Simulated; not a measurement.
# Ca3O6, PBE: a self-consistent calculation at fixed positions

Program: an electronic-structure code (development build), plane waves with its own PAW datasets. The cell is a slab in vacuum. It was generated, and needn't be a real material.

## Input

Lengths are in Å, energies in eV and positions fractional. Keys for the starting density, mixing and convergence are left out.

```yaml
crystal:
  lattice:
    - [3.768847, 0.0, 0.0]
    - [-1.923772, 3.248317, 0.0]
    - [0.0, 0.0, 24.62796718]
  atoms:
    - { symbol: Ca, position: [0.632731, 0.342717, 0.37018347] }
    - { symbol: Ca, position: [0.953872, 0.021807, 0.49764665] }
    - { symbol: Ca, position: [0.356, 0.679419, 0.61699156] }
    - { symbol: O, position: [0.364859, 0.63846, 0.34513608] }
    - { symbol: O, position: [0.611518, 0.339124, 0.46517289] }
    - { symbol: O, position: [0.023905, 0.054059, 0.60065907] }
    - { symbol: O, position: [0.98352, 0.971801, 0.39559884] }
    - { symbol: O, position: [0.373702, 0.651361, 0.52332748] }
    - { symbol: O, position: [0.684741, 0.36514, 0.65486392] }
kpoints:
  mp_grid: { grid: [6, 6, 1], shift: [0.0, 0.5, 0.0] }
magnetization:
  spin_polarized: false
scf:
  occupations: { method: methfessel_paxton, width: 0.2187 }
  lower_state_search: "off"
hamiltonian:
  pseudopotentials: { kind: paw }
  xc: pbe
efield:
  axis: 3
  dipole_correction: true
  amplitude: 0.153
basis:
  ecutwfc: 420
```

## Result

- Free energy: -8849.1721 eV per cell, -983.2413 eV per atom (its zero depends on the PAW datasets)
- Energy extrapolated to zero smearing: -8849.1579 eV per cell
- Valence electrons: 66
- k-points at the start of the run: 18
- Spin: not polarised

Electrons near each atom are the smooth valence density's integral over a sphere (radii in Å: Ca 1.40, O 0.95). The spheres may overlap, only waves up to 11 Å⁻¹ are summed, and the values aren't ionic charges.

| Atom | Electrons |
|---|---|
| Ca 1 | 9.07 |
| Ca 2 | 8.95 |
| Ca 3 | 8.88 |
| O 4 | 5.46 |
| O 5 | 5.43 |
| O 6 | 5.48 |
| O 7 | 5.42 |
| O 8 | 5.52 |
| O 9 | 5.34 |

Long-wave Fourier components of the smooth valence density, as its integral over the cell times exp(-iG·r), in electrons:

| h k l | d, Å | Re | Im |
|---|---|---|---|
| 0 0 1 | 24.628 | -52.0 | -1.26 |
| 0 0 2 | 12.314 | 19.9 | 1.22 |
| 0 0 3 | 8.209 | 8.82 | 0.13 |
| 0 0 4 | 6.157 | -17.6 | -1.45 |
| 0 0 5 | 4.926 | 6.17 | 1.23 |
| 0 0 6 | 4.105 | 12.4 | 0.85 |
| 0 0 7 | 3.518 | -23.6 | -3.59 |
| 1 -1 0 | 3.277 | 6.51 | 3.09 |
| 1 -1 1 | 3.248 | -9.91 | -5.21 |
| 1 -1 -1 | 3.248 | -3.99 | -1.37 |
| 0 1 0 | 3.248 | -2.22 | -1.17 |
| 1 0 0 | 3.243 | -4.53 | 1.60 |
| 0 1 1 | 3.220 | -1.87 | 1.38 |
| 0 1 -1 | 3.220 | 1.01 | 0.33 |

This state isn't known to be the ground state.
